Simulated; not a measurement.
# K3PbF6, a composed functional: a self-consistent calculation at fixed positions

Program: an electronic-structure code (development build), plane waves with its own PAW datasets. The cell is a known structure type with other elements put in, at an estimated volume, with no exact symmetry. It was generated, and needn't be a real material.

## Input

Lengths are in Å, energies in eV and positions fractional. Keys for the starting density, mixing and convergence are left out.

```yaml
crystal:
  lattice:
    - [0.0979384, 4.59331205, 4.52564946]
    - [4.4145646, 0.11181941, 4.51176845]
    - [4.59672639, 4.76159183, -0.07034238]
  atoms:
    - { symbol: K, position: [0.743704, 0.754281, 0.75809] }
    - { symbol: K, position: [0.24893, 0.25447, 0.242989] }
    - { symbol: K, position: [0.002713, 0.991128, 0.003941] }
    - { symbol: Pb, position: [0.508318, 0.49314, 0.502201] }
    - { symbol: F, position: [0.31317, 0.690771, 0.691081] }
    - { symbol: F, position: [0.679858, 0.306444, 0.695187] }
    - { symbol: F, position: [0.689555, 0.304647, 0.306172] }
    - { symbol: F, position: [0.308195, 0.688087, 0.308156] }
    - { symbol: F, position: [0.693112, 0.691783, 0.309217] }
    - { symbol: F, position: [0.310781, 0.305466, 0.685854] }
kpoints:
  mp_grid: { grid: [4, 4, 4], shift: [0.0, 0.0, 0.0] }
magnetization:
  spin_polarized: false
scf:
  occupations: { method: tetrahedron }
  lower_state_search: "off"
hamiltonian:
  pseudopotentials: { kind: paw }
  xc:
    exchange: { pbe: { weight: 1.0, kappa: 0.717, mu: 0.1183 } }
    correlation: lyp
basis:
  ecutwfc: 420
```

## Result

- Free energy: -21036.9424 eV per cell, -2103.6942 eV per atom (its zero depends on the PAW datasets)
- Valence electrons: 83
- k-points at the start of the run: 36
- Spin: not polarised

Electrons near each atom are the smooth valence density's integral over a sphere (radii in Å: K 1.40, Pb 1.40, F 0.96). The spheres may overlap, only waves up to 11 Å⁻¹ are summed, and the values aren't ionic charges.

| Atom | Electrons |
|---|---|
| K 1 | 7.79 |
| K 2 | 7.79 |
| K 3 | 7.83 |
| Pb 4 | 16.06 |
| F 5 | 6.94 |
| F 6 | 6.98 |
| F 7 | 6.94 |
| F 8 | 6.84 |
| F 9 | 6.91 |
| F 10 | 6.91 |

Long-wave Fourier components of the smooth valence density, as its integral over the cell times exp(-iG·r), in electrons:

| h k l | d, Å | Re | Im |
|---|---|---|---|
| 0 0 1 | 5.407 | -17.3 | -0.12 |
| 1 1 1 | 5.296 | -17.7 | -0.01 |
| 1 0 0 | 5.147 | -18.7 | 0.31 |
| 0 1 0 | 5.123 | -17.5 | -0.23 |
| 1 0 1 | 4.615 | 19.8 | -1.39 |
| 1 1 0 | 4.553 | 19.4 | 1.04 |
| 0 1 1 | 4.450 | 19.3 | 1.07 |
| 1 1 2 | 3.306 | 18.5 | -0.64 |
| 0 1 -1 | 3.260 | 18.5 | 0.50 |
| 2 1 1 | 3.223 | 18.6 | -1.03 |
| 1 0 -1 | 3.212 | 18.6 | 0.94 |
| 1 2 1 | 3.154 | 17.4 | 0.42 |
| 1 -1 0 | 3.109 | 18.1 | -0.79 |
| 1 0 2 | 2.833 | -1.14 | 0.29 |

This state isn't known to be the ground state.
